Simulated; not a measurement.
# IrLiO6Ag3, revPBE: a self-consistent calculation at fixed positions

Program: an electronic-structure code (development build), plane waves with its own PAW datasets. The cell is a crystal's, with a point defect. It was generated, and needn't be a real material.

## Input

Lengths are in Å, energies in eV and positions fractional. Keys for the starting density, mixing and convergence are left out.

```yaml
crystal:
  lattice:
    - [2.613243, 4.4802, -0.023002]
    - [2.575679, -4.458497, 0.011446]
    - [1.779936, 0.030914, -6.138995]
  atoms:
    - { symbol: Ir, position: [0.358986, 0.700806, 0.980989] }
    - { symbol: Li, position: [0.994906, 0.021226, 0.987582] }
    - { symbol: O, position: [0.428234, 0.396847, 0.79465] }
    - { symbol: O, position: [0.587006, 0.591667, 0.175164] }
    - { symbol: O, position: [0.732101, 0.099417, 0.823894] }
    - { symbol: O, position: [0.936567, 0.273968, 0.158673] }
    - { symbol: O, position: [0.287781, 0.931617, 0.146096] }
    - { symbol: O, position: [0.081766, 0.725205, 0.824193] }
    - { symbol: Ag, position: [0.83907, 0.217717, 0.499152] }
    - { symbol: Ag, position: [0.169999, 0.830632, 0.492348] }
    - { symbol: Ag, position: [0.49593, 0.49132, 0.497418] }
kpoints:
  mp_grid: { grid: [4, 4, 3], shift: [0.5, 0.5, 0.0] }
magnetization:
  spin_polarized: false
scf:
  occupations: { method: fermi_dirac }
  lower_state_search: "off"
hamiltonian:
  pseudopotentials: { kind: paw }
  xc: revpbe
basis:
  ecutwfc: 420
```

## Result

- Free energy: -38339.4557 eV per cell, -3485.4051 eV per atom (its zero depends on the PAW datasets)
- Energy extrapolated to zero smearing: -38339.3350 eV per cell
- Valence electrons: 113
- k-points at the start of the run: 24
- Spin: not polarised

Electrons near each atom are the smooth valence density's integral over a sphere (radii in Å: Ir 1.40, Li 1.40, O 0.95, Ag 1.40). The spheres may overlap, only waves up to 11 Å⁻¹ are summed, and the values aren't ionic charges.

| Atom | Electrons |
|---|---|
| Ir 1 | 16.37 |
| Li 2 | 3.53 |
| O 3 | 5.60 |
| O 4 | 5.56 |
| O 5 | 5.59 |
| O 6 | 5.49 |
| O 7 | 5.65 |
| O 8 | 5.61 |
| Ag 9 | 18.19 |
| Ag 10 | 18.11 |
| Ag 11 | 18.52 |

Long-wave Fourier components of the smooth valence density, as its integral over the cell times exp(-iG·r), in electrons:

| h k l | d, Å | Re | Im |
|---|---|---|---|
| 0 0 1 | 6.135 | -18.2 | 1.97 |
| 1 -1 0 | 4.469 | -11.1 | 7.43 |
| 1 0 0 | 4.362 | -7.12 | -10.4 |
| 0 1 0 | 4.340 | -7.60 | 7.93 |
| 1 0 1 | 4.066 | -4.83 | -9.57 |
| 0 1 1 | 4.030 | 4.14 | 12.8 |
| 1 -1 1 | 3.626 | -2.86 | 10.7 |
| 1 -1 -1 | 3.599 | -2.95 | 13.0 |
| 0 1 -1 | 3.198 | 3.40 | 11.8 |
| 1 0 -1 | 3.198 | -4.80 | -6.32 |
| 0 0 2 | 3.067 | 34.9 | 1.92 |
| 1 0 2 | 2.868 | -0.34 | -8.08 |
| 0 1 2 | 2.849 | -5.33 | 7.26 |
| 1 1 1 | 2.573 | -38.1 | -0.03 |

This state isn't known to be the ground state.
